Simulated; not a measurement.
# Si2Se2Hf2, a composed functional: a self-consistent calculation at fixed positions

Program: an electronic-structure code (development build), plane waves with its own PAW datasets. The cell is a known structure type with other elements put in, at an estimated volume. It was generated, and needn't be a real material.

## Input

Lengths are in Å, energies in eV and positions fractional. Keys for the starting density, mixing and convergence are left out.

```yaml
crystal:
  lattice:
    - [3.600982, 0.0, 0.0]
    - [0.0, 3.600982, 0.0]
    - [0.0, 0.0, 8.184051]
  atoms:
    - { symbol: Si, position: [0.0, 0.0, 0.0] }
    - { symbol: Si, position: [0.5, 0.5, 0.0] }
    - { symbol: Se, position: [0.0, 0.5, 0.615] }
    - { symbol: Se, position: [0.5, 0.0, 0.385] }
    - { symbol: Hf, position: [0.0, 0.5, 0.269] }
    - { symbol: Hf, position: [0.5, 0.0, 0.731] }
kpoints:
  mp_grid: { grid: [5, 5, 3], shift: [0.0, 0.0, 0.0] }
magnetization:
  spin_polarized: false
scf:
  occupations: { method: fermi_dirac }
  lower_state_search: "off"
hamiltonian:
  pseudopotentials: { kind: paw }
  xc: { exchange: rpw86, correlation: lda }
basis:
  ecutwfc: 420
```

## Result

- Free energy: -44162.0826 eV per cell, -7360.3471 eV per atom (its zero depends on the PAW datasets)
- Energy extrapolated to zero smearing: -44162.0504 eV per cell
- Valence electrons: 92
- k-points at the start of the run: 12
- Spin: not polarised

Electrons near each atom are the smooth valence density's integral over a sphere (radii in Å: Si 1.40, Se 1.40, Hf 1.40). The spheres may overlap, only waves up to 11 Å⁻¹ are summed, and the values aren't ionic charges.

| Atom | Electrons |
|---|---|
| Si 1 | 3.60 |
| Si 2 | 3.60 |
| Se 3 | 15.41 |
| Se 4 | 15.41 |
| Hf 5 | 24.05 |
| Hf 6 | 24.05 |

Long-wave Fourier components of the smooth valence density, as its integral over the cell times exp(-iG·r), in electrons:

| h k l | d, Å | Re | Im |
|---|---|---|---|
| 0 0 1 | 8.184 | -21.5 | 0.00 |
| 0 0 2 | 4.092 | -32.5 | 0.00 |
| 0 1 1 | 3.296 | 0.00 | 21.3 |
| 0 1 -1 | 3.296 | 0.00 | -21.3 |
| 1 0 1 | 3.296 | 0.00 | -21.3 |
| 1 0 -1 | 3.296 | 0.00 | 21.3 |
| 0 0 3 | 2.728 | 24.4 | 0.00 |
| 0 1 2 | 2.703 | 0.00 | 12.7 |
| 0 1 -2 | 2.703 | 0.00 | -12.7 |
| 1 0 2 | 2.703 | 0.00 | -12.7 |
| 1 0 -2 | 2.703 | 0.00 | 12.7 |
| 1 1 0 | 2.546 | -49.0 | 0.00 |
| 1 -1 0 | 2.546 | -49.0 | 0.00 |
| 1 1 1 | 2.431 | 18.7 | 0.00 |

This state isn't known to be the ground state.
